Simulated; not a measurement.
# Cu3SbSe4, LDA with spin-orbit coupling: a self-consistent calculation at fixed positions

Program: an electronic-structure code (development build), plane waves with its own PAW datasets. The cell matches entry 8104120 of the Crystallography Open Database, at 0.977 times its volume per atom.

## Input

Lengths are in Å, energies in eV and positions fractional. Keys for the starting density, mixing and convergence are left out.

```yaml
crystal:
  lattice:
    - [0.0, 5.616729, 0.0]
    - [5.616729, 0.0, 0.0]
    - [2.808364, 2.808364, -5.595992]
  atoms:
    - { symbol: Cu, position: [0.5, 0.5, 0.0], spin: 1, spin_axis: [0.40925, 0.40925, -0.81549] }
    - { symbol: Sb, position: [0.0, 0.0, 0.0] }
    - { symbol: Se, position: [0.61081, 0.61081, 0.26258] }
    - { symbol: Se, position: [0.38919, 0.87339, 0.73742] }
    - { symbol: Se, position: [0.12661, 0.12661, 0.26258] }
    - { symbol: Se, position: [0.87339, 0.38919, 0.73742] }
    - { symbol: Cu, position: [0.75, 0.25, 0.5], spin: 1, spin_axis: [0.40925, 0.40925, -0.81549] }
    - { symbol: Cu, position: [0.25, 0.75, 0.5], spin: 1, spin_axis: [0.40925, 0.40925, -0.81549] }
kpoints:
  mp_grid: { grid: [4, 4, 3], shift: [0.0, 0.0, 0.0] }
magnetization:
  noncollinear: true
  spin_orbit: true
scf:
  occupations: { method: fermi_dirac, width: 0.011 }
hamiltonian:
  pseudopotentials: { kind: paw_fr }
  xc: lda
basis:
  ecutwfc: 420
```

## Result

- Free energy: -47541.0059 eV per cell, -5942.6257 eV per atom (its zero depends on the PAW datasets)
- Energy extrapolated to zero smearing: -47541.0056 eV per cell
- Valence electrons: 136
- k-points at the start of the run: 26
- Spin: spinor wavefunctions, with every site's spin moment under 0.01 μB

Electrons near each atom are the smooth valence density's integral over a sphere (radii in Å: Cu 1.40, Sb 1.40, Se 1.40). The spheres may overlap, only waves up to 11 Å⁻¹ are summed, and the values aren't ionic charges.

| Atom | Electrons |
|---|---|
| Cu 1 | 18.61 |
| Sb 2 | 13.21 |
| Se 3 | 15.14 |
| Se 4 | 15.13 |
| Se 5 | 15.14 |
| Se 6 | 15.13 |
| Cu 7 | 18.67 |
| Cu 8 | 18.67 |

Long-wave Fourier components of the smooth valence density, as its integral over the cell times exp(-iG·r), in electrons:

| h k l | d, Å | Re | Im |
|---|---|---|---|
| 0 0 1 | 5.596 | -9.46 | 0.00 |
| 0 1 0 | 5.020 | -7.03 | 0.00 |
| 1 0 0 | 5.020 | -7.03 | 0.00 |
| 0 1 1 | 5.020 | -7.03 | 0.00 |
| 1 0 1 | 5.020 | -7.03 | 0.00 |
| 1 -1 0 | 3.972 | -5.49 | 0.00 |
| 1 1 1 | 3.972 | -5.49 | 0.00 |
| 1 1 0 | 3.239 | 54.5 | -45.3 |
| 1 -1 1 | 3.239 | 54.5 | -45.3 |
| 1 -1 -1 | 3.239 | 54.5 | 45.3 |
| 1 1 2 | 3.239 | 54.5 | 45.3 |
| 0 1 -1 | 3.108 | -4.11 | 0.00 |
| 1 0 -1 | 3.108 | -4.11 | 0.00 |
| 0 1 2 | 3.108 | -4.11 | 0.00 |

This state isn't known to be the ground state.
